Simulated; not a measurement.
# F8Li4Cs4, RPBE: a self-consistent calculation at fixed positions

Program: an electronic-structure code (development build), plane waves with its own PAW datasets. The cell is disordered. It was generated, and needn't be a real material.

## Input

Lengths are in Å, energies in eV and positions fractional. Keys for the starting density, mixing and convergence are left out.

```yaml
crystal:
  lattice:
    - [8.242136, 0.019888, -0.442552]
    - [0.917481, 6.015399, 0.703024]
    - [1.029205, 0.397896, 6.56202]
  atoms:
    - { symbol: F, position: [0.379657, 0.814509, 0.440585] }
    - { symbol: F, position: [0.37809, 0.807807, 0.963336] }
    - { symbol: Li, position: [0.790886, 0.364947, 0.120303] }
    - { symbol: Li, position: [0.142548, 0.835362, 0.248283] }
    - { symbol: Li, position: [0.486265, 0.365601, 0.18224] }
    - { symbol: Li, position: [0.899952, 0.183695, 0.811419] }
    - { symbol: Cs, position: [0.103145, 0.314416, 0.378881] }
    - { symbol: Cs, position: [0.12486, 0.729275, 0.746888] }
    - { symbol: Cs, position: [0.601719, 0.572431, 0.714612] }
    - { symbol: Cs, position: [0.682417, 0.880044, 0.149917] }
    - { symbol: F, position: [0.969168, 0.083135, 0.109189] }
    - { symbol: F, position: [0.773324, 0.178289, 0.42348] }
    - { symbol: F, position: [0.271603, 0.343336, 0.991924] }
    - { symbol: F, position: [0.090426, 0.261383, 0.974311] }
    - { symbol: F, position: [0.415322, 0.07676, 0.369443] }
    - { symbol: F, position: [0.287726, 0.600515, 0.102852] }
kpoints:
  mp_grid: { grid: [3, 3, 3], shift: [0.0, 0.5, 0.5] }
magnetization:
  spin_polarized: false
scf:
  occupations: { method: cold, width: 0.1775 }
  lower_state_search: "off"
hamiltonian:
  pseudopotentials: { kind: paw }
  xc: rpbe
basis:
  ecutwfc: 420
```

## Result

- Free energy: -30020.4933 eV per cell, -1876.2808 eV per atom (its zero depends on the PAW datasets)
- Energy extrapolated to zero smearing: -30020.4956 eV per cell
- Valence electrons: 104
- k-points at the start of the run: 14
- Spin: not polarised

Electrons near each atom are the smooth valence density's integral over a sphere (radii in Å: F 0.96, Li 1.40, Cs 1.40). The spheres may overlap, only waves up to 11 Å⁻¹ are summed, and the values aren't ionic charges.

| Atom | Electrons |
|---|---|
| F 1 | 6.71 |
| F 2 | 6.71 |
| Li 3 | 2.78 |
| Li 4 | 2.62 |
| Li 5 | 2.73 |
| Li 6 | 2.61 |
| Cs 7 | 6.74 |
| Cs 8 | 6.72 |
| Cs 9 | 6.72 |
| Cs 10 | 6.72 |
| F 11 | 6.77 |
| F 12 | 6.65 |
| F 13 | 6.68 |
| F 14 | 6.73 |
| F 15 | 6.73 |
| F 16 | 6.75 |

Long-wave Fourier components of the smooth valence density, as its integral over the cell times exp(-iG·r), in electrons:

| h k l | d, Å | Re | Im |
|---|---|---|---|
| 1 0 0 | 8.143 | -1.24 | -18.7 |
| 0 0 1 | 6.508 | 15.0 | -16.9 |
| 0 1 0 | 5.957 | 4.63 | -4.55 |
| 1 0 1 | 5.282 | 6.36 | -8.26 |
| 1 1 0 | 5.134 | 9.63 | -11.6 |
| 1 0 -1 | 4.906 | 8.72 | -13.0 |
| 0 1 1 | 4.860 | -16.7 | -12.9 |
| 1 -1 0 | 4.537 | -7.11 | 25.4 |
| 1 1 1 | 4.506 | 4.95 | 6.31 |
| 2 0 0 | 4.071 | -5.70 | 5.06 |
| 0 1 -1 | 4.041 | 1.65 | 9.38 |
| 1 -1 -1 | 3.905 | 7.31 | 11.5 |
| 1 1 -1 | 3.680 | -2.29 | -0.56 |
| 2 1 0 | 3.584 | 5.98 | 8.97 |

This state isn't known to be the ground state.
